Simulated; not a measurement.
# SiBaFe2O5, a composed functional: a self-consistent calculation at fixed positions

Program: an electronic-structure code (development build), plane waves with its own PAW datasets. The cell is a known structure type with other elements put in, then strained and with its atoms displaced. It was generated, and needn't be a real material.

## Input

Lengths are in Å, energies in eV and positions fractional. Keys for the starting density, mixing and convergence are left out.

```yaml
crystal:
  lattice:
    - [3.847921, 0.01095, -0.029185]
    - [0.010936, 3.86733, -0.025891]
    - [-0.056311, -0.050015, 7.256105]
  atoms:
    - { symbol: Si, position: [0.025243, 0.013038, 0.510067] }
    - { symbol: Ba, position: [0.000992, 0.011287, 0.002635] }
    - { symbol: Fe, position: [0.525852, 0.459824, 0.258897] }
    - { symbol: Fe, position: [0.479628, 0.498706, 0.723538] }
    - { symbol: O, position: [0.487108, 0.455971, 0.986625] }
    - { symbol: O, position: [0.500878, 0.067921, 0.290539] }
    - { symbol: O, position: [0.480122, 0.992473, 0.720271] }
    - { symbol: O, position: [0.010302, 0.511285, 0.314475] }
    - { symbol: O, position: [0.040592, 0.533767, 0.69082] }
kpoints:
  mp_grid: { grid: [5, 5, 3], shift: [0.0, 0.0, 0.5] }
magnetization:
  spin_polarized: false
scf:
  occupations: { method: fermi_dirac }
  lower_state_search: "off"
hamiltonian:
  pseudopotentials: { kind: paw }
  xc: { exchange: { rpbe: 0.74, slater: 0.26 }, correlation: vwn5 }
basis:
  ecutwfc: 420
```

## Result

- Free energy: -18434.4716 eV per cell, -2048.2746 eV per atom (its zero depends on the PAW datasets)
- Energy extrapolated to zero smearing: -18434.3056 eV per cell
- Valence electrons: 76
- k-points at the start of the run: 38
- Spin: not polarised

Electrons near each atom are the smooth valence density's integral over a sphere (radii in Å: Si 1.40, Ba 1.40, Fe 1.40, O 0.95). The spheres may overlap, only waves up to 11 Å⁻¹ are summed, and the values aren't ionic charges.

| Atom | Electrons |
|---|---|
| Si 1 | 2.75 |
| Ba 2 | 7.48 |
| Fe 3 | 17.30 |
| Fe 4 | 16.80 |
| O 5 | 5.71 |
| O 6 | 5.87 |
| O 7 | 5.67 |
| O 8 | 5.64 |
| O 9 | 5.72 |

Long-wave Fourier components of the smooth valence density, as its integral over the cell times exp(-iG·r), in electrons:

| h k l | d, Å | Re | Im |
|---|---|---|---|
| 0 0 1 | 7.255 | 0.57 | 0.54 |
| 0 1 0 | 3.867 | -23.7 | -5.65 |
| 1 0 0 | 3.848 | -23.7 | -2.46 |
| 0 0 2 | 3.627 | -29.0 | -1.33 |
| 0 1 -1 | 3.432 | 8.22 | -1.34 |
| 1 0 -1 | 3.421 | -5.71 | 1.07 |
| 0 1 1 | 3.393 | -3.06 | -1.41 |
| 1 0 1 | 3.378 | 4.25 | 0.06 |
| 1 1 0 | 2.735 | 13.0 | 7.10 |
| 1 -1 0 | 2.720 | 11.7 | -5.62 |
| 0 1 -2 | 2.664 | 16.6 | 0.27 |
| 1 0 -2 | 2.660 | 22.4 | -0.60 |
| 0 1 2 | 2.628 | 19.7 | 3.35 |
| 1 0 2 | 2.619 | 19.6 | 1.75 |

This state isn't known to be the ground state.
